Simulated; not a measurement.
# Ba4Cs2Pd4, PBE: a self-consistent calculation at fixed positions

Program: an electronic-structure code (development build), plane waves with its own PAW datasets. The cell is a known structure type with other elements put in, then strained and with its atoms displaced. It was generated, and needn't be a real material.

## Input

Lengths are in Å, energies in eV and positions fractional. Keys for the starting density, mixing and convergence are left out.

```yaml
crystal:
  lattice:
    - [8.62216, 0.047905, 0.056853]
    - [0.047905, 8.546987, 0.03767]
    - [0.0265, 0.017558, 3.999355]
  atoms:
    - { symbol: Ba, position: [0.166472, 0.674317, 0.508556] }
    - { symbol: Ba, position: [0.321243, 0.164911, 0.49838] }
    - { symbol: Ba, position: [0.829831, 0.340605, 0.4844] }
    - { symbol: Ba, position: [0.667099, 0.816821, 0.516221] }
    - { symbol: Cs, position: [0.996624, 0.012838, 0.993565] }
    - { symbol: Cs, position: [0.49596, 0.51047, 0.006775] }
    - { symbol: Pd, position: [0.362871, 0.856558, 0.046133] }
    - { symbol: Pd, position: [0.127138, 0.361067, 0.005546] }
    - { symbol: Pd, position: [0.627422, 0.129447, 0.025237] }
    - { symbol: Pd, position: [0.865102, 0.624771, 0.01922] }
kpoints:
  mp_grid: { grid: [2, 2, 5], shift: [0.5, 0.5, 0.0] }
magnetization:
  spin_polarized: false
scf:
  occupations: { method: fermi_dirac }
  lower_state_search: "off"
hamiltonian:
  pseudopotentials: { kind: paw }
  xc: pbe
basis:
  ecutwfc: 420
```

## Result

- Free energy: -63032.2873 eV per cell, -6303.2287 eV per atom (its zero depends on the PAW datasets)
- Energy extrapolated to zero smearing: -63032.1837 eV per cell
- Valence electrons: 130
- k-points at the start of the run: 10
- Spin: not polarised

Electrons near each atom are the smooth valence density's integral over a sphere (radii in Å: Ba 1.40, Cs 1.40, Pd 1.40). The spheres may overlap, only waves up to 11 Å⁻¹ are summed, and the values aren't ionic charges.

| Atom | Electrons |
|---|---|
| Ba 1 | 7.45 |
| Ba 2 | 7.44 |
| Ba 3 | 7.45 |
| Ba 4 | 7.45 |
| Cs 5 | 6.75 |
| Cs 6 | 6.76 |
| Pd 7 | 17.28 |
| Pd 8 | 17.27 |
| Pd 9 | 17.22 |
| Pd 10 | 17.29 |

Long-wave Fourier components of the smooth valence density, as its integral over the cell times exp(-iG·r), in electrons:

| h k l | d, Å | Re | Im |
|---|---|---|---|
| 1 0 0 | 8.621 | 0.64 | -0.36 |
| 0 1 0 | 8.546 | -1.42 | 0.68 |
| 1 1 0 | 6.103 | -22.6 | -4.26 |
| 1 -1 0 | 6.036 | -23.0 | 0.62 |
| 2 0 0 | 4.311 | -7.24 | -0.43 |
| 0 2 0 | 4.273 | -9.00 | -2.27 |
| 0 0 1 | 3.999 | 44.0 | -8.20 |
| 2 1 0 | 3.866 | -26.6 | -3.85 |
| 1 2 0 | 3.846 | 26.8 | 4.79 |
| 2 -1 0 | 3.832 | 26.2 | -0.04 |
| 1 -2 0 | 3.812 | -24.5 | 2.26 |
| 1 0 1 | 3.646 | -0.02 | 2.86 |
| 0 1 1 | 3.634 | 0.60 | -2.66 |
| 0 1 -1 | 3.610 | -1.81 | 0.82 |

This state isn't known to be the ground state.
